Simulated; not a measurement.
# V4O6, PBE: a self-consistent calculation at fixed positions

Program: an electronic-structure code (development build), plane waves with its own PAW datasets. The cell is strained, with displaced atoms. It was generated, and needn't be a real material.

## Input

Lengths are in Å, energies in eV and positions fractional. Keys for the starting density, mixing and convergence are left out.

```yaml
crystal:
  lattice:
    - [5.63789495, 0.00179424, 0.05171556]
    - [3.32963394, 4.46636603, 0.05586318]
    - [3.36748399, 1.68208842, 4.17952398]
  atoms:
    - { symbol: V, position: [0.10358387, 0.08065339, 0.10994417], spin: 2.0 }
    - { symbol: V, position: [0.41140383, 0.39100897, 0.39005974], spin: 2.0 }
    - { symbol: V, position: [0.91227523, 0.8955027, 0.89941996], spin: 2.0 }
    - { symbol: V, position: [0.59763471, 0.60692695, 0.59984766], spin: 2.0 }
    - { symbol: O, position: [0.69862244, 0.79471768, 0.24692544] }
    - { symbol: O, position: [0.250132, 0.69589729, 0.80767019] }
    - { symbol: O, position: [0.80496619, 0.23809853, 0.69890198] }
    - { symbol: O, position: [0.29232875, 0.18842285, 0.76203192] }
    - { symbol: O, position: [0.76029962, 0.29411049, 0.20040088] }
    - { symbol: O, position: [0.20261549, 0.74154994, 0.3021174] }
kpoints:
  mp_grid: { grid: [4, 4, 4], shift: [0.5, 0.5, 0.0] }
magnetization:
  spin_polarized: true
scf:
  occupations: { method: fermi_dirac, width: 0.0508 }
hamiltonian:
  pseudopotentials: { kind: paw }
  xc: pbe
basis:
  ecutwfc: 420
```

## Result

- Free energy: -15031.4066 eV per cell, -1503.1407 eV per atom (its zero depends on the PAW datasets)
- Energy extrapolated to zero smearing: -15031.3770 eV per cell
- Valence electrons: 88
- k-points at the start of the run: 32
- Spin: collinear
- Total spin moment of the cell: about 0.0 μB

Electrons near each atom are the smooth valence density's integral over a sphere (radii in Å: V 1.40, O 0.95). The spheres may overlap, only waves up to 11 Å⁻¹ are summed, and the values aren't ionic charges. The spin moments are the program's own, from other spheres that don't overlap.

| Atom | Electrons | Spin moment, μB |
|---|---|---|
| V 1 | 17.85 | -0.12 |
| V 2 | 16.95 | -0.19 |
| V 3 | 17.76 | 0.13 |
| V 4 | 17.00 | 0.19 |
| O 5 | 6.49 | -0.01 |
| O 6 | 6.57 | -0.01 |
| O 7 | 6.42 | -0.01 |
| O 8 | 6.39 | 0.01 |
| O 9 | 6.51 | 0.01 |
| O 10 | 6.61 | 0.01 |

Long-wave Fourier components of the smooth valence density, as its integral over the cell times exp(-iG·r), in electrons:

| h k l | d, Å | Re | Im |
|---|---|---|---|
| 1 1 1 | 4.811 | 1.31 | 0.08 |
| 1 0 0 | 4.176 | 0.41 | -0.51 |
| 0 0 1 | 4.139 | 0.60 | -1.03 |
| 0 1 0 | 4.129 | 1.46 | 1.21 |
| 1 0 1 | 3.740 | 21.0 | -0.72 |
| 0 1 1 | 3.715 | 19.7 | 1.19 |
| 1 1 0 | 3.686 | 21.9 | -0.38 |
| 2 1 1 | 2.788 | -32.6 | -0.38 |
| 1 1 2 | 2.778 | -33.6 | 0.22 |
| 1 2 1 | 2.750 | -32.8 | -1.08 |
| 1 -1 0 | 2.513 | 20.7 | -1.35 |
| 1 0 -1 | 2.501 | 20.7 | -1.67 |
| 0 1 -1 | 2.488 | 20.7 | 0.42 |
| 2 1 2 | 2.420 | -0.20 | 1.04 |

This state isn't known to be the ground state.
